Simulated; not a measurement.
# V4CdGd, r2SCAN: a self-consistent calculation at fixed positions

Program: an electronic-structure code (development build), plane waves with its own PAW datasets. The cell is a known structure type with other elements put in, at an estimated volume. It was generated, and needn't be a real material.

## Input

Lengths are in Å, energies in eV and positions fractional. Keys for the starting density, mixing and convergence are left out.

```yaml
crystal:
  lattice:
    - [0.0, 3.65465043, 3.65465043]
    - [3.65465043, 0.0, 3.65465043]
    - [3.65465043, 3.65465043, 0.0]
  atoms:
    - { symbol: V, position: [0.37413, 0.37413, 0.37413] }
    - { symbol: V, position: [0.87761, 0.37413, 0.37413] }
    - { symbol: V, position: [0.37413, 0.37413, 0.87761] }
    - { symbol: V, position: [0.37413, 0.87761, 0.37413] }
    - { symbol: Cd, position: [0.0, 0.0, 0.0] }
    - { symbol: Gd, position: [0.75, 0.75, 0.75] }
kpoints:
  mp_grid: { grid: [4, 4, 4], shift: [0.0, 0.0, 0.0] }
magnetization:
  spin_polarized: false
scf:
  occupations: { method: fermi_dirac, width: 0.1425 }
  lower_state_search: standard
hamiltonian:
  pseudopotentials: { kind: paw }
  xc: r2scan
basis:
  ecutwfc: 500
```

## Result

- Free energy: -29272.3464 eV per cell, -4878.7244 eV per atom (its zero depends on the PAW datasets)
- Energy extrapolated to zero smearing: -29271.9648 eV per cell
- Valence electrons: 90
- k-points at the start of the run: 36 (the crystal's symmetry wasn't imposed)
- Spin: not polarised

Electrons near each atom are the smooth valence density's integral over a sphere (radii in Å: V 1.40, Cd 1.40, Gd 1.40). The spheres may overlap, only waves up to 11 Å⁻¹ are summed, and the values aren't ionic charges.

| Atom | Electrons |
|---|---|
| V 1 | 12.42 |
| V 2 | 12.42 |
| V 3 | 12.42 |
| V 4 | 12.42 |
| Cd 5 | 18.98 |
| Gd 6 | 16.10 |

Long-wave Fourier components of the smooth valence density, as its integral over the cell times exp(-iG·r), in electrons:

| h k l | d, Å | Re | Im |
|---|---|---|---|
| 0 0 1 | 4.220 | 1.92 | -1.35 |
| 0 1 0 | 4.220 | 1.91 | -1.34 |
| 1 0 0 | 4.220 | 1.92 | -1.35 |
| 1 1 1 | 4.220 | 1.92 | 1.35 |
| 0 1 1 | 3.655 | 2.52 | 0.00 |
| 1 0 1 | 3.655 | 2.52 | 0.00 |
| 1 1 0 | 3.655 | 2.52 | 0.00 |
| 0 1 -1 | 2.584 | 21.3 | -0.01 |
| 1 0 -1 | 2.584 | 21.3 | 0.00 |
| 1 1 2 | 2.584 | 21.3 | 0.00 |
| 1 2 1 | 2.584 | 21.3 | -0.01 |
| 1 -1 0 | 2.584 | 21.3 | 0.01 |
| 2 1 1 | 2.584 | 21.3 | 0.00 |
| 0 1 2 | 2.204 | 19.2 | -16.4 |

This state isn't known to be the ground state.
